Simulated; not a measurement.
# Al2Si2Cs3, PBE: a self-consistent calculation at fixed positions

Program: an electronic-structure code (development build), plane waves with its own PAW datasets. The cell is a known structure type with other elements put in, then strained and with its atoms displaced. It was generated, and needn't be a real material.

## Input

Lengths are in Å, energies in eV and positions fractional. Keys for the starting density, mixing and convergence are left out.

```yaml
crystal:
  lattice:
    - [0.03523, 0.077569, 5.347605]
    - [4.660278, -0.018585, 0.030945]
    - [2.270787, 10.316627, -2.505313]
  atoms:
    - { symbol: Al, position: [0.474589, 0.053108, 0.866271] }
    - { symbol: Al, position: [0.557403, 0.942853, 0.126598] }
    - { symbol: Si, position: [0.379124, 0.664575, 0.744287] }
    - { symbol: Si, position: [0.64554, 0.381352, 0.262248] }
    - { symbol: Cs, position: [0.979892, 0.47852, 0.00331] }
    - { symbol: Cs, position: [0.187784, 0.816317, 0.357371] }
    - { symbol: Cs, position: [0.808521, 0.123619, 0.649379] }
kpoints:
  mp_grid: { grid: [4, 4, 2], shift: [0.5, 0.5, 0.5] }
magnetization:
  spin_polarized: false
scf:
  occupations: { method: fermi_dirac }
  lower_state_search: "off"
hamiltonian:
  pseudopotentials: { kind: paw }
  xc: pbe
basis:
  ecutwfc: 420
```

## Result

- Free energy: -19356.6144 eV per cell, -2765.2306 eV per atom (its zero depends on the PAW datasets)
- Energy extrapolated to zero smearing: -19356.5365 eV per cell
- Valence electrons: 41
- k-points at the start of the run: 16
- Spin: not polarised

Electrons near each atom are the smooth valence density's integral over a sphere (radii in Å: Al 1.40, Si 1.40, Cs 1.40). The spheres may overlap, only waves up to 11 Å⁻¹ are summed, and the values aren't ionic charges.

| Atom | Electrons |
|---|---|
| Al 1 | 1.96 |
| Al 2 | 1.87 |
| Si 3 | 3.05 |
| Si 4 | 2.97 |
| Cs 5 | 6.71 |
| Cs 6 | 6.70 |
| Cs 7 | 6.71 |

Long-wave Fourier components of the smooth valence density, as its integral over the cell times exp(-iG·r), in electrons:

| h k l | d, Å | Re | Im |
|---|---|---|---|
| 0 0 1 | 10.361 | 1.50 | 0.13 |
| 1 0 0 | 5.213 | 3.22 | 1.43 |
| 0 0 2 | 5.181 | -2.86 | 0.11 |
| 1 0 -1 | 5.140 | 5.09 | 1.66 |
| 0 1 0 | 4.554 | 0.31 | 0.92 |
| 0 1 1 | 4.538 | -3.14 | 0.65 |
| 1 0 1 | 4.289 | -2.49 | 0.39 |
| 1 0 -2 | 4.169 | -2.14 | 0.26 |
| 0 1 -1 | 3.878 | -9.27 | -2.99 |
| 0 1 2 | 3.848 | -9.57 | -2.12 |
| 1 1 0 | 3.536 | 5.22 | -0.06 |
| 1 -1 -1 | 3.490 | 5.30 | -0.71 |
| 0 0 3 | 3.454 | 10.3 | -0.79 |
| 1 1 1 | 3.360 | -10.3 | -1.76 |

This state isn't known to be the ground state.
